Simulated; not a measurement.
# SnLuPd2, r2SCAN: a self-consistent calculation at fixed positions

Program: an electronic-structure code (development build), plane waves with its own PAW datasets. The cell is strained, with displaced atoms. It was generated, and needn't be a real material.

## Input

Lengths are in Å, energies in eV and positions fractional. Keys for the starting density, mixing and convergence are left out.

```yaml
crystal:
  lattice:
    - [-0.009266, 3.385094, 3.360429]
    - [3.312731, 0.001444, 3.349719]
    - [3.248566, 3.310219, 0.065608]
  atoms:
    - { symbol: Sn, position: [0.496525, 0.507454, 0.526573] }
    - { symbol: Lu, position: [0.994036, 0.005473, 0.023832] }
    - { symbol: Pd, position: [0.265944, 0.250619, 0.257093] }
    - { symbol: Pd, position: [0.72, 0.811441, 0.688009] }
kpoints:
  mp_grid: { grid: [5, 5, 5], shift: [0.5, 0.5, 0.5] }
magnetization:
  spin_polarized: false
scf:
  occupations: { method: fermi_dirac, width: 0.1436 }
  lower_state_search: "off"
hamiltonian:
  pseudopotentials: { kind: paw }
  xc: r2scan
basis:
  ecutwfc: 500
```

## Result

- Free energy: -34757.0795 eV per cell, -8689.2699 eV per atom (its zero depends on the PAW datasets)
- Energy extrapolated to zero smearing: -34757.0268 eV per cell
- Valence electrons: 75
- k-points at the start of the run: 63
- Spin: not polarised

Electrons near each atom are the smooth valence density's integral over a sphere (radii in Å: Sn 1.40, Lu 1.40, Pd 1.40). The spheres may overlap, only waves up to 11 Å⁻¹ are summed, and the values aren't ionic charges.

| Atom | Electrons |
|---|---|
| Sn 1 | 12.38 |
| Lu 2 | 23.04 |
| Pd 3 | 17.44 |
| Pd 4 | 17.51 |

Long-wave Fourier components of the smooth valence density, as its integral over the cell times exp(-iG·r), in electrons:

| h k l | d, Å | Re | Im |
|---|---|---|---|
| 1 0 0 | 3.866 | 5.67 | 0.33 |
| 1 1 1 | 3.853 | 14.3 | -0.87 |
| 0 1 0 | 3.851 | 14.8 | -1.22 |
| 0 0 1 | 3.752 | 3.73 | -2.30 |
| 1 0 1 | 3.346 | 3.83 | -8.47 |
| 1 1 0 | 3.321 | 2.14 | 3.65 |
| 0 1 1 | 3.284 | 1.33 | -4.64 |
| 2 1 1 | 2.385 | 38.7 | -1.51 |
| 1 -1 0 | 2.370 | 38.0 | 5.66 |
| 1 2 1 | 2.355 | 38.7 | -7.31 |
| 0 1 -1 | 2.330 | 36.1 | -3.62 |
| 1 1 2 | 2.318 | 36.0 | -3.12 |
| 1 0 -1 | 2.316 | 38.0 | 1.50 |
| 2 0 1 | 2.035 | 14.6 | 1.60 |

This state isn't known to be the ground state.
